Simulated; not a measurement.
# K2CdSe2O6, LDA: a self-consistent calculation at fixed positions

Program: an electronic-structure code (development build), plane waves with its own PAW datasets. The cell is a slab in vacuum. It was generated, and needn't be a real material.

## Input

Lengths are in Å, energies in eV and positions fractional. Keys for the starting density, mixing and convergence are left out.

```yaml
crystal:
  lattice:
    - [5.843245, 0.0, 0.0]
    - [-2.924574, -4.751963, 0.0]
    - [0.0, 0.0, 21.53611303]
  atoms:
    - { symbol: K, position: [0.375069, 0.732077, 0.50023507] }
    - { symbol: K, position: [0.032755, 0.008118, 0.54633415] }
    - { symbol: Cd, position: [0.049176, 0.025378, 0.36805556] }
    - { symbol: Se, position: [0.671265, 0.322769, 0.63194444] }
    - { symbol: Se, position: [0.650693, 0.305385, 0.41474757] }
    - { symbol: O, position: [0.520335, 0.465435, 0.5939984] }
    - { symbol: O, position: [0.98392, 0.46322, 0.59118765] }
    - { symbol: O, position: [0.529492, 0.012384, 0.59243155] }
    - { symbol: O, position: [0.838051, 0.150197, 0.44831347] }
    - { symbol: O, position: [0.864313, 0.626775, 0.44817723] }
    - { symbol: O, position: [0.379862, 0.156632, 0.44163814] }
kpoints:
  mp_grid: { grid: [4, 4, 1], shift: [0.0, 0.0, 0.0] }
magnetization:
  spin_polarized: false
scf:
  occupations: { method: fermi_dirac }
hamiltonian:
  pseudopotentials: { kind: paw }
  xc: lda
basis:
  ecutwfc: 420
efield:
  axis: 3
  dipole_correction: true
```

## Result

- Free energy: -25200.5552 eV per cell, -2290.9596 eV per atom (its zero depends on the PAW datasets)
- Energy extrapolated to zero smearing: -25200.4241 eV per cell
- Valence electrons: 106
- k-points at the start of the run: 10
- Spin: not polarised

Electrons near each atom are the smooth valence density's integral over a sphere (radii in Å: K 1.40, Cd 1.40, Se 1.40, O 0.95). The spheres may overlap, only waves up to 11 Å⁻¹ are summed, and the values aren't ionic charges.

| Atom | Electrons |
|---|---|
| K 1 | 7.87 |
| K 2 | 7.83 |
| Cd 3 | 18.54 |
| Se 4 | 16.59 |
| Se 5 | 17.49 |
| O 6 | 5.66 |
| O 7 | 5.52 |
| O 8 | 5.64 |
| O 9 | 5.55 |
| O 10 | 5.64 |
| O 11 | 6.07 |

Long-wave Fourier components of the smooth valence density, as its integral over the cell times exp(-iG·r), in electrons:

| h k l | d, Å | Re | Im |
|---|---|---|---|
| 0 0 1 | 21.536 | -86.9 | -4.50 |
| 0 0 2 | 10.768 | 40.7 | 7.39 |
| 0 0 3 | 7.179 | 7.61 | -8.33 |
| 0 0 4 | 5.384 | -35.8 | 8.23 |
| 1 -1 0 | 4.979 | -2.55 | -26.3 |
| 1 0 0 | 4.976 | 1.02 | 18.5 |
| 1 -1 1 | 4.851 | 2.72 | 4.75 |
| 1 -1 -1 | 4.851 | 4.76 | 34.7 |
| 1 0 1 | 4.849 | -5.63 | -28.5 |
| 1 0 -1 | 4.849 | 6.56 | 0.09 |
| 0 1 0 | 4.752 | 9.34 | -28.2 |
| 0 1 1 | 4.640 | -6.67 | 4.94 |
| 0 1 -1 | 4.640 | -7.09 | 36.7 |
| 1 -1 2 | 4.519 | -1.76 | 14.3 |

This state isn't known to be the ground state.
